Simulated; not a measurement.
# As2, a composed functional: a self-consistent calculation at fixed positions

Program: an electronic-structure code (development build), plane waves with its own PAW datasets. The cell is a known structure type with other elements put in, at an estimated volume. It was generated, and needn't be a real material.

## Input

Lengths are in Å, energies in eV and positions fractional. Keys for the starting density, mixing and convergence are left out.

```yaml
crystal:
  lattice:
    - [1.68444, 2.917534, 0.0]
    - [-1.68444, 2.917534, 0.0]
    - [0.0, 0.0, 5.297621]
  atoms:
    - { symbol: As, position: [0.3333, 0.3334, 0.25] }
    - { symbol: As, position: [0.6666, 0.6667, 0.75] }
kpoints:
  mp_grid: { grid: [6, 6, 4], shift: [0.0, 0.0, 0.0] }
magnetization:
  spin_polarized: false
scf:
  occupations: { method: tetrahedron }
  lower_state_search: "off"
hamiltonian:
  pseudopotentials: { kind: paw }
  xc: { exchange: r2scan, correlation: pbesol }
basis:
  ecutwfc: 500
```

## Result

- Free energy: -9737.8725 eV per cell, -4868.9363 eV per atom (its zero depends on the PAW datasets)
- Valence electrons: 30
- k-points at the start of the run: 39
- Spin: not polarised

Electrons near each atom are the smooth valence density's integral over a sphere (radii in Å: As 1.40). The spheres may overlap, only waves up to 11 Å⁻¹ are summed, and the values aren't ionic charges.

| Atom | Electrons |
|---|---|
| As 1 | 13.50 |
| As 2 | 13.50 |

Long-wave Fourier components of the smooth valence density, as its integral over the cell times exp(-iG·r), in electrons:

| h k l | d, Å | Re | Im |
|---|---|---|---|
| 0 1 0 | 2.917 | -9.74 | 0.00 |
| 1 0 0 | 2.917 | -9.74 | 0.00 |
| 1 1 0 | 2.917 | -9.73 | 0.00 |
| 0 0 2 | 2.649 | -18.2 | 0.00 |
| 0 1 1 | 2.556 | -15.3 | 0.00 |
| 0 1 -1 | 2.556 | 15.3 | 0.00 |
| 1 0 1 | 2.556 | -15.3 | 0.00 |
| 1 0 -1 | 2.556 | 15.3 | 0.00 |
| 1 1 1 | 2.556 | 15.3 | 0.00 |
| 1 1 -1 | 2.556 | -15.3 | 0.00 |
| 0 1 2 | 1.961 | 7.00 | 0.00 |
| 0 1 -2 | 1.961 | 7.00 | 0.00 |
| 1 0 2 | 1.961 | 7.00 | 0.00 |
| 1 0 -2 | 1.961 | 7.00 | 0.00 |

This state isn't known to be the ground state.
